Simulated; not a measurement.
# Li3Ti2O4, LDA: a self-consistent calculation at fixed positions

Program: an electronic-structure code (development build), plane waves with its own PAW datasets. The cell is a known structure type with other elements put in, at an estimated volume. It was generated, and needn't be a real material.

## Input

Lengths are in Å, energies in eV and positions fractional. Keys for the starting density, mixing and convergence are left out.

```yaml
crystal:
  lattice:
    - [0.0, 2.78168808, 0.0]
    - [4.97960216, -1.39084404, 0.0]
    - [-1.44412417, 1.39084404, -6.35201142]
  atoms:
    - { symbol: Li, position: [0.0, 0.5, 0.5] }
    - { symbol: Li, position: [0.362, 0.592, 0.868] }
    - { symbol: Li, position: [0.638, 0.408, 0.132] }
    - { symbol: Ti, position: [0.1609, 0.0489, 0.7271] }
    - { symbol: Ti, position: [0.8391, 0.9511, 0.2729] }
    - { symbol: O, position: [0.5671, 0.79, 0.6558] }
    - { symbol: O, position: [0.4329, 0.21, 0.3442] }
    - { symbol: O, position: [0.2564, 0.6917, 0.1789] }
    - { symbol: O, position: [0.7436, 0.3083, 0.8211] }
kpoints:
  mp_grid: { grid: [7, 4, 3], shift: [0.5, 0.5, 0.0] }
magnetization:
  spin_polarized: false
scf:
  occupations: { method: methfessel_paxton, width: 0.0258 }
  lower_state_search: "off"
hamiltonian:
  pseudopotentials: { kind: paw }
  xc: lda
basis:
  ecutwfc: 420
```

## Result

- Free energy: -7737.0475 eV per cell, -859.6719 eV per atom (its zero depends on the PAW datasets)
- Energy extrapolated to zero smearing: -7737.0476 eV per cell
- Valence electrons: 57
- k-points at the start of the run: 42
- Spin: not polarised

Electrons near each atom are the smooth valence density's integral over a sphere (radii in Å: Li 1.40, Ti 1.40, O 0.95). The spheres may overlap, only waves up to 11 Å⁻¹ are summed, and the values aren't ionic charges.

| Atom | Electrons |
|---|---|
| Li 1 | 3.23 |
| Li 2 | 3.99 |
| Li 3 | 3.99 |
| Ti 4 | 12.15 |
| Ti 5 | 12.15 |
| O 6 | 5.78 |
| O 7 | 5.78 |
| O 8 | 5.78 |
| O 9 | 5.78 |

Long-wave Fourier components of the smooth valence density, as its integral over the cell times exp(-iG·r), in electrons:

| h k l | d, Å | Re | Im |
|---|---|---|---|
| 0 0 1 | 6.352 | -3.42 | 0.00 |
| 0 1 0 | 4.856 | 10.8 | 0.00 |
| 0 1 -1 | 4.351 | -9.89 | 0.00 |
| 0 1 1 | 3.501 | -1.78 | 0.00 |
| 0 0 2 | 3.176 | -22.2 | 0.00 |
| 0 1 -2 | 2.978 | -24.8 | 0.00 |
| 1 0 0 | 2.650 | -1.33 | 0.00 |
| 1 -1 1 | 2.650 | -1.32 | 0.00 |
| 1 0 1 | 2.585 | 2.53 | 0.00 |
| 1 -1 0 | 2.585 | 2.53 | 0.00 |
| 0 2 -1 | 2.457 | -2.38 | 0.00 |
| 0 2 0 | 2.428 | 0.62 | 0.00 |
| 0 1 2 | 2.423 | -1.87 | 0.00 |
| 1 0 -1 | 2.326 | -2.84 | 0.00 |

This state isn't known to be the ground state.
